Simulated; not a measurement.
# OCClH, revPBE0: a self-consistent calculation at fixed positions

Program: an electronic-structure code (development build), plane waves with its own PAW datasets. The system is an isolated atom, molecule or cluster in a periodic box.

## Input

Lengths are in Å, energies in eV and positions fractional. Keys for the starting density, mixing and convergence are left out.

```yaml
crystal:
  lattice:
    - [8.266061, 0.0, 0.0]
    - [0.0, 9.635935, 0.0]
    - [0.0, 0.0, 10.005226]
  atoms:
    - { symbol: O, position: [0.546760531, 0.558142895, 0.374454809] }
    - { symbol: C, position: [0.503525086, 0.501512708, 0.483909223] }
    - { symbol: Cl, position: [0.453239469, 0.611194454, 0.625545191] }
    - { symbol: H, position: [0.487100744, 0.388805546, 0.489356147] }
kpoints:
  mp_grid: { grid: [1, 1, 1], shift: [0, 0, 0] }
magnetization:
  spin_polarized: false
scf:
  occupations: { method: gaussian, width: 0.138 }
hamiltonian:
  pseudopotentials: { kind: paw }
  xc: revpbe0
basis:
  ecutwfc: 420
```

## Result

- Free energy: -1917.4944 eV per cell, -479.3736 eV per atom (its zero depends on the PAW datasets)
- Valence electrons: 18
- k-points at the start of the run: 1
- Spin: not polarised

Electrons near each atom are the smooth valence density's integral over a sphere (radii in Å: O 0.95, C 1.06, Cl 1.28, H 0.66). The spheres may overlap, only waves up to 11 Å⁻¹ are summed, and the values aren't ionic charges.

| Atom | Electrons |
|---|---|
| O 1 | 5.81 |
| C 2 | 4.60 |
| Cl 3 | 6.28 |
| H 4 | 0.85 |

Long-wave Fourier components of the smooth valence density, as its integral over the cell times exp(-iG·r), in electrons:

| h k l | d, Å | Re | Im |
|---|---|---|---|
| 0 0 1 | 10.005 | -13.3 | -0.03 |
| 0 1 0 | 9.636 | -14.9 | 5.89 |
| 1 0 0 | 8.266 | -16.2 | -0.10 |
| 0 1 1 | 6.941 | 9.80 | -2.92 |
| 0 1 -1 | 6.941 | 12.5 | -4.69 |
| 1 0 1 | 6.372 | 14.5 | 0.29 |
| 1 0 -1 | 6.372 | 9.58 | -0.19 |
| 1 1 0 | 6.274 | 13.9 | -5.40 |
| 1 -1 0 | 6.274 | 13.0 | 4.91 |
| 1 1 1 | 5.315 | -11.3 | 3.68 |
| 1 1 -1 | 5.315 | -9.48 | 3.36 |
| 1 -1 1 | 5.315 | -12.9 | -5.22 |
| 1 -1 -1 | 5.315 | -6.72 | -1.04 |
| 0 0 2 | 5.003 | 3.61 | 0.73 |

This state isn't known to be the ground state.
